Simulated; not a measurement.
# Pr3Ge3Pd3, a composed functional: a self-consistent calculation at fixed positions

Program: an electronic-structure code (development build), plane waves with its own PAW datasets. The cell is a known structure type with other elements put in, at an estimated volume. It was generated, and needn't be a real material.

## Input

Lengths are in Å, energies in eV and positions fractional. Keys for the starting density, mixing and convergence are left out.

```yaml
crystal:
  lattice:
    - [7.654643, 0.0, 0.0]
    - [-3.827322, 6.62912, 0.0]
    - [0.0, 0.0, 4.198587]
  atoms:
    - { symbol: Pr, position: [0.5862, 0.0, 0.0] }
    - { symbol: Pr, position: [0.4138, 0.4138, 0.0] }
    - { symbol: Pr, position: [0.0, 0.5862, 0.0] }
    - { symbol: Ge, position: [0.2391, 0.0, 0.5] }
    - { symbol: Ge, position: [0.7609, 0.7609, 0.5] }
    - { symbol: Ge, position: [0.0, 0.2391, 0.5] }
    - { symbol: Pd, position: [0.0, 0.0, 0.0] }
    - { symbol: Pd, position: [0.6667, 0.3333, 0.5] }
    - { symbol: Pd, position: [0.3333, 0.6667, 0.5] }
kpoints:
  mp_grid: { grid: [3, 3, 4], shift: [0.0, 0.0, 0.0] }
magnetization:
  spin_polarized: false
scf:
  occupations: { method: fermi_dirac }
  lower_state_search: standard
hamiltonian:
  pseudopotentials: { kind: paw }
  xc: { exchange: r2scan, correlation: pbesol }
basis:
  ecutwfc: 500
```

## Result

- Free energy: -54785.8929 eV per cell, -6087.3214 eV per atom (its zero depends on the PAW datasets)
- Energy extrapolated to zero smearing: -54785.3529 eV per cell
- Valence electrons: 135
- k-points at the start of the run: 19 (the crystal's symmetry wasn't imposed)
- Spin: not polarised

Electrons near each atom are the smooth valence density's integral over a sphere (radii in Å: Pr 1.40, Ge 1.40, Pd 1.40). The spheres may overlap, only waves up to 11 Å⁻¹ are summed, and the values aren't ionic charges.

| Atom | Electrons |
|---|---|
| Pr 1 | 10.29 |
| Pr 2 | 10.29 |
| Pr 3 | 10.29 |
| Ge 4 | 12.81 |
| Ge 5 | 12.81 |
| Ge 6 | 12.81 |
| Pd 7 | 17.25 |
| Pd 8 | 17.26 |
| Pd 9 | 17.26 |

Long-wave Fourier components of the smooth valence density, as the integral over the cell of the density times exp(-iG·r), in electrons:

| h k l | d, Å | Re | Im |
|---|---|---|---|
| 0 1 0 | 6.629 | 6.99 | 0.00 |
| 1 -1 0 | 6.629 | 6.97 | 0.00 |
| 1 0 0 | 6.629 | 6.99 | 0.00 |
| 0 0 1 | 4.199 | -24.3 | 0.00 |
| 1 -2 0 | 3.827 | 22.5 | -6.17 |
| 1 1 0 | 3.827 | 22.5 | -6.17 |
| 2 -1 0 | 3.827 | 22.5 | 6.17 |
| 0 1 1 | 3.547 | 9.45 | 0.00 |
| 0 1 -1 | 3.547 | 9.45 | 0.00 |
| 1 -1 1 | 3.547 | 9.47 | 0.00 |
| 1 -1 -1 | 3.547 | 9.47 | 0.00 |
| 1 0 1 | 3.547 | 9.45 | 0.00 |
| 1 0 -1 | 3.547 | 9.45 | 0.00 |
| 0 2 0 | 3.315 | 2.08 | 0.00 |

This state isn't known to be the ground state. Spin polarisation was switched off, and a magnetic state may lie much lower.
